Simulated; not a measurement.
# GeAg2Se4Cd, PBE: a self-consistent calculation at fixed positions

Program: an electronic-structure code (development build), plane waves with its own PAW datasets. The cell is a known structure type with other elements put in, at an estimated volume. It was generated, and needn't be a real material.

## Input

Lengths are in Å, energies in eV and positions fractional. Keys for the starting density, mixing and convergence are left out.

```yaml
crystal:
  lattice:
    - [0.0, 5.856026, 0.0]
    - [5.856026, 0.0, 0.0]
    - [2.928013, 2.928013, -5.630321]
  atoms:
    - { symbol: Ge, position: [0.5, 0.5, 0.0] }
    - { symbol: Ag, position: [0.25, 0.75, 0.5] }
    - { symbol: Ag, position: [0.75, 0.25, 0.5] }
    - { symbol: Se, position: [0.4042, 0.4042, 0.7326] }
    - { symbol: Se, position: [0.5958, 0.1368, 0.2674] }
    - { symbol: Se, position: [0.8632, 0.8632, 0.7326] }
    - { symbol: Se, position: [0.1368, 0.5958, 0.2674] }
    - { symbol: Cd, position: [0.0, 0.0, 0.0] }
kpoints:
  mp_grid: { grid: [4, 4, 3], shift: [0.5, 0.5, 0.5] }
magnetization:
  spin_polarized: false
scf:
  occupations: { method: gaussian, width: 0.1133 }
  lower_state_search: "off"
hamiltonian:
  pseudopotentials: { kind: paw }
  xc: pbe
basis:
  ecutwfc: 420
```

## Result

- Free energy: -49608.3869 eV per cell, -6201.0484 eV per atom (its zero depends on the PAW datasets)
- Energy extrapolated to zero smearing: -49608.3869 eV per cell
- Valence electrons: 136
- k-points at the start of the run: 16
- Spin: not polarised

Electrons near each atom are the smooth valence density's integral over a sphere (radii in Å: Ge 1.40, Ag 1.40, Se 1.40, Cd 1.40). The spheres may overlap, only waves up to 11 Å⁻¹ are summed, and the values aren't ionic charges.

| Atom | Electrons |
|---|---|
| Ge 1 | 12.98 |
| Ag 2 | 18.36 |
| Ag 3 | 18.36 |
| Se 4 | 15.18 |
| Se 5 | 15.18 |
| Se 6 | 15.18 |
| Se 7 | 15.18 |
| Cd 8 | 18.70 |

Long-wave Fourier components of the smooth valence density, as the integral over the cell of the density times exp(-iG·r), in electrons:

| h k l | d, Å | Re | Im |
|---|---|---|---|
| 0 0 1 | 5.630 | -9.80 | 0.00 |
| 0 1 0 | 5.196 | 0.44 | 0.00 |
| 0 1 1 | 5.196 | 0.45 | 0.00 |
| 1 0 0 | 5.196 | 0.44 | 0.00 |
| 1 0 1 | 5.196 | 0.45 | 0.00 |
| 1 1 1 | 4.141 | -2.51 | 0.00 |
| 1 -1 0 | 4.141 | -2.50 | 0.00 |
| 1 1 0 | 3.336 | 51.5 | 45.4 |
| 1 1 2 | 3.336 | 51.5 | -45.4 |
| 1 -1 1 | 3.336 | 51.5 | 45.4 |
| 1 -1 -1 | 3.336 | 51.5 | -45.4 |
| 0 1 2 | 3.160 | 8.82 | 0.00 |
| 0 1 -1 | 3.160 | 8.82 | 0.00 |
| 1 0 2 | 3.160 | 8.82 | 0.00 |

This state isn't known to be the ground state.
